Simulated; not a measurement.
# CaTiO3, revPBE0: a self-consistent calculation at fixed positions

Program: an electronic-structure code (development build), plane waves with its own PAW datasets. The cell is strained, with displaced atoms. It was generated, and needn't be a real material.

## Input

Lengths are in Å, energies in eV and positions fractional. Keys for the starting density, mixing and convergence are left out.

```yaml
crystal:
  lattice:
    - [2.677785, 2.687884, -0.016719]
    - [2.659551, -2.669866, -0.004466]
    - [0.015092, 0.008624, -3.822282]
  atoms:
    - { symbol: Ca, position: [0.512242, 0.489191, 0.003347] }
    - { symbol: Ti, position: [0.005353, 0.017305, 0.505594], spin: 1.0 }
    - { symbol: O, position: [0.985489, 0.0173, 0.015674] }
    - { symbol: O, position: [0.490137, 0.9783, 0.490979] }
    - { symbol: O, position: [0.034938, 0.495415, 0.513498] }
kpoints:
  mp_grid: { grid: [3, 3, 3], shift: [0, 0, 0] }
magnetization:
  spin_polarized: true
scf:
  occupations: { method: fermi_dirac }
hamiltonian:
  pseudopotentials: { kind: paw }
  xc: revpbe0
basis:
  ecutwfc: 420
```

## Result

The hybrid ran on the mesh above. Its free energy and density were then corrected to a 5×5×5 mesh, by adding the change that a revPBE run showed between the two meshes.

- Free energy: -6034.6691 eV per cell, -1206.9338 eV per atom (its zero depends on the PAW datasets)
- Valence electrons: 40
- k-points at the start of the run: 14
- Spin: collinear, with every site's spin moment under 0.01 μB

Electrons near each atom are the smooth valence density's integral over a sphere (radii in Å: Ca 1.40, Ti 1.40, O 0.95). The spheres may overlap, only waves up to 11 Å⁻¹ are summed, and the values aren't ionic charges.

| Atom | Electrons |
|---|---|
| Ca 1 | 8.36 |
| Ti 2 | 12.62 |
| O 3 | 5.84 |
| O 4 | 5.84 |
| O 5 | 5.85 |

Long-wave Fourier components of the smooth valence density, as its integral over the cell times exp(-iG·r), in electrons:

| h k l | d, Å | Re | Im |
|---|---|---|---|
| 0 0 1 | 3.822 | -6.85 | -0.21 |
| 1 0 0 | 3.794 | 6.72 | -0.74 |
| 0 1 0 | 3.768 | 6.73 | -1.38 |
| 1 0 1 | 2.705 | -7.16 | 2.71 |
| 0 1 1 | 2.687 | -7.27 | -1.22 |
| 1 0 -1 | 2.681 | -7.34 | 1.67 |
| 0 1 -1 | 2.680 | -7.29 | 0.14 |
| 1 -1 0 | 2.679 | 7.29 | 1.96 |
| 1 1 0 | 2.669 | 7.37 | -1.09 |
| 1 -1 1 | 2.198 | 8.91 | -1.74 |
| 1 1 1 | 2.196 | 9.00 | 0.36 |
| 1 -1 -1 | 2.189 | 8.90 | -1.08 |
| 1 1 -1 | 2.180 | 9.05 | 1.04 |
| 0 0 2 | 1.911 | 16.3 | -1.18 |

This state isn't known to be the ground state. A hybrid can settle in a wrong state on a partly filled d or f shell, so these values are doubtful.
